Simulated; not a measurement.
# TiSi, r2SCAN: a self-consistent calculation at fixed positions

Program: an electronic-structure code (development build), plane waves with its own PAW datasets. The system is an isolated atom, molecule or cluster in a periodic box.

## Input

Lengths are in Å, energies in eV and positions fractional. Keys for the starting density, mixing and convergence are left out.

```yaml
crystal:
  lattice:
    - [10.8371, 0.0, 0.0]
    - [0.0, 13.042124, 0.0]
    - [0.0, 0.0, 9.065634]
  atoms:
    - { symbol: Ti, position: [0.974332, 0.98598, 0.750782] }
    - { symbol: Si, position: [0.776562, 0.864101, 0.725296] }
kpoints:
  mp_grid: { grid: [1, 1, 1], shift: [0.0, 0.0, 0.0] }
magnetization:
  spin_polarized: false
scf:
  occupations: { method: cold, width: 0.0495 }
  lower_state_search: "off"
hamiltonian:
  pseudopotentials: { kind: paw }
  xc: r2scan
basis:
  ecutwfc: 500
```

## Result

- Free energy: -3134.8539 eV per cell, -1567.4269 eV per atom (its zero depends on the PAW datasets)
- Energy extrapolated to zero smearing: -3134.8539 eV per cell
- Valence electrons: 16
- k-points at the start of the run: 1
- Spin: not polarised

Electrons near each atom are the smooth valence density's integral over a sphere (radii in Å: Ti 1.40, Si 1.40). The spheres may overlap, only waves up to 11 Å⁻¹ are summed, and the values aren't ionic charges.

| Atom | Electrons |
|---|---|
| Ti 1 | 10.43 |
| Si 2 | 2.69 |

Long-wave Fourier components of the smooth valence density, as its integral over the cell times exp(-iG·r), in electrons:

| h k l | d, Å | Re | Im |
|---|---|---|---|
| 0 1 0 | 13.042 | 13.9 | 4.01 |
| 1 0 0 | 10.837 | 11.7 | 5.65 |
| 0 0 1 | 9.066 | -0.51 | 14.6 |
| 1 1 0 | 8.335 | 8.16 | 5.62 |
| 1 -1 0 | 8.335 | 13.8 | 2.65 |
| 0 1 1 | 7.444 | -3.76 | 12.4 |
| 0 1 -1 | 7.444 | 3.16 | -13.2 |
| 1 0 1 | 6.953 | -4.96 | 10.4 |
| 1 0 -1 | 6.953 | 4.86 | -11.4 |
| 0 2 0 | 6.521 | 9.78 | 4.99 |
| 1 1 1 | 6.136 | -4.66 | 7.57 |
| 1 1 -1 | 6.136 | 5.29 | -8.32 |
| 1 -1 1 | 6.136 | -2.66 | 12.5 |
| 1 -1 -1 | 6.136 | 1.96 | -13.0 |

A later search on this cell and these settings reached a state 7.3 meV per atom lower, so the state above isn't the ground state.
